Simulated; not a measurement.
# CCl2H2, a composed functional: a self-consistent calculation at fixed positions

Program: an electronic-structure code (development build), plane waves with its own PAW datasets. The system is an isolated atom, molecule or cluster in a periodic box.

## Input

Lengths are in Å, energies in eV and positions fractional. Keys for the starting density, mixing and convergence are left out.

```yaml
crystal:
  lattice:
    - [9.371154, 0.0, 0.0]
    - [0.0, 9.842992, 0.0]
    - [0.0, 0.0, 9.551387]
  atoms:
    - { symbol: C, position: [0.494020262, 0.519572667, 0.519400834] }
    - { symbol: Cl, position: [0.540511591, 0.628625659, 0.382712444] }
    - { symbol: Cl, position: [0.609926941, 0.371374341, 0.506056033] }
    - { symbol: H, position: [0.513282224, 0.566354502, 0.617287556] }
    - { symbol: H, position: [0.390073059, 0.480713198, 0.511009182] }
kpoints:
  mp_grid: { grid: [1, 1, 1], shift: [0.0, 0.0, 0.0] }
magnetization:
  spin_polarized: false
scf:
  occupations: { method: fermi_dirac, width: 0.0218 }
  lower_state_search: "off"
hamiltonian:
  pseudopotentials: { kind: paw }
  xc:
    exchange: { pbe: { weight: 1.0, kappa: 0.635, mu: 0.2238 } }
    correlation: pbe
basis:
  ecutwfc: 420
```

## Result

- Free energy: -2440.0986 eV per cell, -488.0197 eV per atom (its zero depends on the PAW datasets)
- Energy extrapolated to zero smearing: -2440.0986 eV per cell
- Valence electrons: 20
- k-points at the start of the run: 1
- Spin: not polarised

Electrons near each atom are the smooth valence density's integral over a sphere (radii in Å: C 1.06, Cl 1.28, H 0.66). The spheres may overlap, only waves up to 11 Å⁻¹ are summed, and the values aren't ionic charges.

| Atom | Electrons |
|---|---|
| C 1 | 4.43 |
| Cl 2 | 6.36 |
| Cl 3 | 6.29 |
| H 4 | 0.91 |
| H 5 | 0.93 |

Long-wave Fourier components of the smooth valence density, as its integral over the cell times exp(-iG·r), in electrons:

| h k l | d, Å | Re | Im |
|---|---|---|---|
| 0 1 0 | 9.843 | -14.6 | 0.67 |
| 0 0 1 | 9.551 | -16.7 | -3.08 |
| 1 0 0 | 9.371 | -16.7 | 5.23 |
| 0 1 1 | 6.855 | 15.2 | 2.26 |
| 0 1 -1 | 6.855 | 9.39 | -1.16 |
| 1 1 0 | 6.787 | 13.9 | -4.73 |
| 1 -1 0 | 6.787 | 10.6 | -1.71 |
| 1 0 1 | 6.689 | 14.7 | -1.67 |
| 1 0 -1 | 6.689 | 13.0 | -7.20 |
| 1 1 1 | 5.532 | -15.2 | 2.28 |
| 1 1 -1 | 5.532 | -8.96 | 3.80 |
| 1 -1 1 | 5.532 | -6.56 | 0.07 |
| 1 -1 -1 | 5.532 | -10.5 | 4.64 |
| 0 2 0 | 4.921 | 3.90 | -1.11 |

This state isn't known to be the ground state.
